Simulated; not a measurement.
# F2S6Ag2, PBE: a self-consistent calculation at fixed positions

Program: an electronic-structure code (development build), plane waves with its own PAW datasets. The cell is a known structure type with other elements put in, then strained and with its atoms displaced. It was generated, and needn't be a real material.

## Input

Lengths are in Å, energies in eV and positions fractional. Keys for the starting density, mixing and convergence are left out.

```yaml
crystal:
  lattice:
    - [3.380713, -0.000662, -0.001125]
    - [1.691736, -6.99369, 0.032308]
    - [0.002583, 0.036229, -7.812077]
  atoms:
    - { symbol: F, position: [0.272301, 0.474077, 0.746924] }
    - { symbol: F, position: [0.746759, 0.525484, 0.249692] }
    - { symbol: S, position: [0.883413, 0.219714, 0.753395] }
    - { symbol: S, position: [0.093242, 0.783847, 0.247771] }
    - { symbol: Ag, position: [0.992645, 0.001937, 0.504553] }
    - { symbol: Ag, position: [0.016743, 0.99629, 0.998138] }
    - { symbol: S, position: [0.681826, 0.651955, 0.57045] }
    - { symbol: S, position: [0.314694, 0.347825, 0.082119] }
    - { symbol: S, position: [0.318354, 0.344092, 0.424865] }
    - { symbol: S, position: [0.686292, 0.653842, 0.926545] }
kpoints:
  mp_grid: { grid: [6, 3, 3], shift: [0.0, 0.5, 0.0] }
magnetization:
  spin_polarized: false
scf:
  occupations: { method: fermi_dirac }
  lower_state_search: "off"
hamiltonian:
  pseudopotentials: { kind: paw }
  xc: pbe
basis:
  ecutwfc: 420
```

## Result

- Free energy: -22197.8395 eV per cell, -2219.7840 eV per atom (its zero depends on the PAW datasets)
- Energy extrapolated to zero smearing: -22197.6867 eV per cell
- Valence electrons: 88
- k-points at the start of the run: 28
- Spin: not polarised

Electrons near each atom are the smooth valence density's integral over a sphere (radii in Å: F 0.96, S 1.32, Ag 1.40). The spheres may overlap, only waves up to 11 Å⁻¹ are summed, and the values aren't ionic charges.

| Atom | Electrons |
|---|---|
| F 1 | 6.56 |
| F 2 | 6.56 |
| S 3 | 5.02 |
| S 4 | 5.01 |
| Ag 5 | 17.91 |
| Ag 6 | 17.92 |
| S 7 | 4.77 |
| S 8 | 4.79 |
| S 9 | 4.80 |
| S 10 | 4.78 |

Long-wave Fourier components of the smooth valence density, as its integral over the cell times exp(-iG·r), in electrons:

| h k l | d, Å | Re | Im |
|---|---|---|---|
| 0 0 1 | 7.812 | -0.08 | 0.33 |
| 0 1 0 | 6.993 | 12.0 | 0.12 |
| 0 1 -1 | 5.235 | -4.02 | -0.02 |
| 0 1 1 | 5.186 | 4.37 | 1.42 |
| 0 0 2 | 3.906 | 18.3 | -0.78 |
| 0 2 0 | 3.497 | 28.5 | 0.42 |
| 0 1 -2 | 3.424 | 33.3 | 0.60 |
| 0 1 2 | 3.397 | 33.2 | 0.39 |
| 1 1 0 | 3.286 | 24.3 | -0.32 |
| 1 0 0 | 3.286 | 25.7 | -0.39 |
| 0 2 -1 | 3.203 | -3.47 | 0.34 |
| 0 2 1 | 3.180 | 3.18 | 1.48 |
| 1 0 1 | 3.032 | 3.69 | -2.01 |
| 1 1 -1 | 3.031 | 3.62 | -3.00 |

This state isn't known to be the ground state.
